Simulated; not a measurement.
# La2Ir2Te8, a composed functional: a self-consistent calculation at fixed positions

Program: an electronic-structure code (development build), plane waves with its own PAW datasets. The cell is a known structure type with other elements put in, at an estimated volume. It was generated, and needn't be a real material.

## Input

Lengths are in Å, energies in eV and positions fractional. Keys for the starting density, mixing and convergence are left out.

```yaml
crystal:
  lattice:
    - [6.69862, 0.0, 0.0]
    - [0.0, 6.69862, 0.0]
    - [0.0, 0.0, 8.770179]
  atoms:
    - { symbol: La, position: [0.25, 0.25, 0.5] }
    - { symbol: La, position: [0.75, 0.75, 0.5] }
    - { symbol: Ir, position: [0.25, 0.25, 0.0] }
    - { symbol: Ir, position: [0.75, 0.75, 0.0] }
    - { symbol: Te, position: [0.60807, 0.10807, 0.2934] }
    - { symbol: Te, position: [0.39193, 0.60807, 0.2934] }
    - { symbol: Te, position: [0.89193, 0.39193, 0.2934] }
    - { symbol: Te, position: [0.10807, 0.89193, 0.2934] }
    - { symbol: Te, position: [0.60807, 0.39193, 0.7066] }
    - { symbol: Te, position: [0.39193, 0.89193, 0.7066] }
    - { symbol: Te, position: [0.89193, 0.10807, 0.7066] }
    - { symbol: Te, position: [0.10807, 0.60807, 0.7066] }
kpoints:
  mp_grid: { grid: [3, 3, 2], shift: [0.0, 0.0, 0.5] }
magnetization:
  spin_polarized: false
scf:
  occupations: { method: methfessel_paxton, width: 0.0217 }
  lower_state_search: "off"
hamiltonian:
  pseudopotentials: { kind: paw }
  xc: { exchange: { rpbe: 0.15, rpw86: 0.85 }, correlation: lda }
basis:
  ecutwfc: 420
```

## Result

- Free energy: -93587.0137 eV per cell, -7798.9178 eV per atom (its zero depends on the PAW datasets)
- Energy extrapolated to zero smearing: -93587.0132 eV per cell
- Valence electrons: 184
- k-points at the start of the run: 3
- Spin: not polarised

Electrons near each atom are the smooth valence density's integral over a sphere (radii in Å: La 1.40, Ir 1.40, Te 1.40). The spheres may overlap, only waves up to 11 Å⁻¹ are summed, and the values aren't ionic charges.

| Atom | Electrons |
|---|---|
| La 1 | 8.33 |
| La 2 | 8.33 |
| Ir 3 | 15.37 |
| Ir 4 | 15.37 |
| Te 5 | 14.19 |
| Te 6 | 14.19 |
| Te 7 | 14.19 |
| Te 8 | 14.19 |
| Te 9 | 14.19 |
| Te 10 | 14.19 |
| Te 11 | 14.19 |
| Te 12 | 14.19 |

Long-wave Fourier components of the smooth valence density, as its integral over the cell times exp(-iG·r), in electrons:

| h k l | d, Å | Re | Im |
|---|---|---|---|
| 0 0 1 | 8.770 | -19.1 | 0.00 |
| 1 1 0 | 4.737 | -1.43 | 0.00 |
| 1 -1 0 | 4.737 | 1.43 | 0.00 |
| 0 0 2 | 4.385 | -43.4 | 0.00 |
| 1 1 1 | 4.168 | -23.0 | 0.00 |
| 1 1 -1 | 4.168 | -23.0 | 0.00 |
| 1 -1 1 | 4.168 | 23.0 | 0.00 |
| 1 -1 -1 | 4.168 | 23.0 | 0.00 |
| 0 2 0 | 3.349 | -14.0 | 0.00 |
| 2 0 0 | 3.349 | -14.0 | 0.00 |
| 1 1 2 | 3.218 | -56.9 | 0.00 |
| 1 1 -2 | 3.218 | -56.9 | 0.00 |
| 1 -1 2 | 3.218 | 56.9 | 0.00 |
| 1 -1 -2 | 3.218 | 56.9 | 0.00 |

This state isn't known to be the ground state.
